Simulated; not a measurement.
# Mo2K4O8, PBE: a self-consistent calculation at fixed positions

Program: an electronic-structure code (development build), plane waves with its own PAW datasets. The cell matches entry 1527397 of the Crystallography Open Database, at 0.974 times its volume per atom.

## Input

Lengths are in Å, energies in eV and positions fractional. Keys for the starting density, mixing and convergence are left out.

```yaml
crystal:
  lattice:
    - [0.0, 6.027996, 0.0]
    - [6.120186, -3.013998, 0.0]
    - [3.245126, 0.0, -6.730846]
  atoms:
    - { symbol: Mo, position: [0.17558, 0.35116, 0.77329] }
    - { symbol: Mo, position: [0.82442, 0.64884, 0.22671] }
    - { symbol: K, position: [0.8453, 0.6906, 0.745] }
    - { symbol: K, position: [0.1547, 0.3094, 0.255] }
    - { symbol: K, position: [0.5094, 0.0188, 0.7648] }
    - { symbol: K, position: [0.4906, 0.9812, 0.2352] }
    - { symbol: O, position: [0.3333, 0.6666, 0.6176] }
    - { symbol: O, position: [0.6667, 0.3334, 0.3824] }
    - { symbol: O, position: [0.0878, 0.1756, 0.6382] }
    - { symbol: O, position: [0.9122, 0.8244, 0.3618] }
    - { symbol: O, position: [0.3764, 0.286, 0.9215] }
    - { symbol: O, position: [0.0904, 0.714, 0.0785] }
    - { symbol: O, position: [0.6236, 0.714, 0.0785] }
    - { symbol: O, position: [0.9096, 0.286, 0.9215] }
kpoints:
  mp_grid: { grid: [4, 3, 3], shift: [0.5, 0.5, 0.0] }
magnetization:
  spin_polarized: false
scf:
  occupations: { method: fermi_dirac }
  lower_state_search: "off"
hamiltonian:
  pseudopotentials: { kind: paw }
  xc: pbe
basis:
  ecutwfc: 420
```

## Result

- Free energy: -20612.5343 eV per cell, -1472.3239 eV per atom (its zero depends on the PAW datasets)
- Energy extrapolated to zero smearing: -20612.5343 eV per cell
- Valence electrons: 112
- k-points at the start of the run: 18
- Spin: not polarised

Electrons near each atom are the smooth valence density's integral over a sphere (radii in Å: Mo 1.40, K 1.40, O 0.95). The spheres may overlap, only waves up to 11 Å⁻¹ are summed, and the values aren't ionic charges.

| Atom | Electrons |
|---|---|
| Mo 1 | 14.78 |
| Mo 2 | 14.78 |
| K 3 | 7.86 |
| K 4 | 7.86 |
| K 5 | 7.85 |
| K 6 | 7.85 |
| O 7 | 5.73 |
| O 8 | 5.73 |
| O 9 | 5.74 |
| O 10 | 5.74 |
| O 11 | 5.78 |
| O 12 | 5.78 |
| O 13 | 5.78 |
| O 14 | 5.78 |

Long-wave Fourier components of the smooth valence density, as its integral over the cell times exp(-iG·r), in electrons:

| h k l | d, Å | Re | Im |
|---|---|---|---|
| 0 0 1 | 6.731 | 8.78 | 0.00 |
| 0 1 1 | 5.628 | 13.5 | 0.00 |
| 0 1 0 | 5.513 | -9.72 | 0.00 |
| 1 0 0 | 5.289 | 9.08 | 0.00 |
| 1 -1 0 | 5.289 | 9.08 | 0.00 |
| 1 0 1 | 4.657 | 17.0 | 0.00 |
| 1 -1 -1 | 4.657 | 17.0 | 0.00 |
| 1 0 -1 | 3.793 | -17.1 | 0.00 |
| 1 -1 1 | 3.793 | -17.1 | 0.00 |
| 0 1 2 | 3.667 | 20.5 | 0.00 |
| 0 1 -1 | 3.572 | -18.1 | 0.00 |
| 0 0 2 | 3.365 | -28.0 | 0.00 |
| 1 1 1 | 3.361 | -10.8 | 0.00 |
| 1 -2 -1 | 3.361 | -10.8 | 0.00 |

This state isn't known to be the ground state.
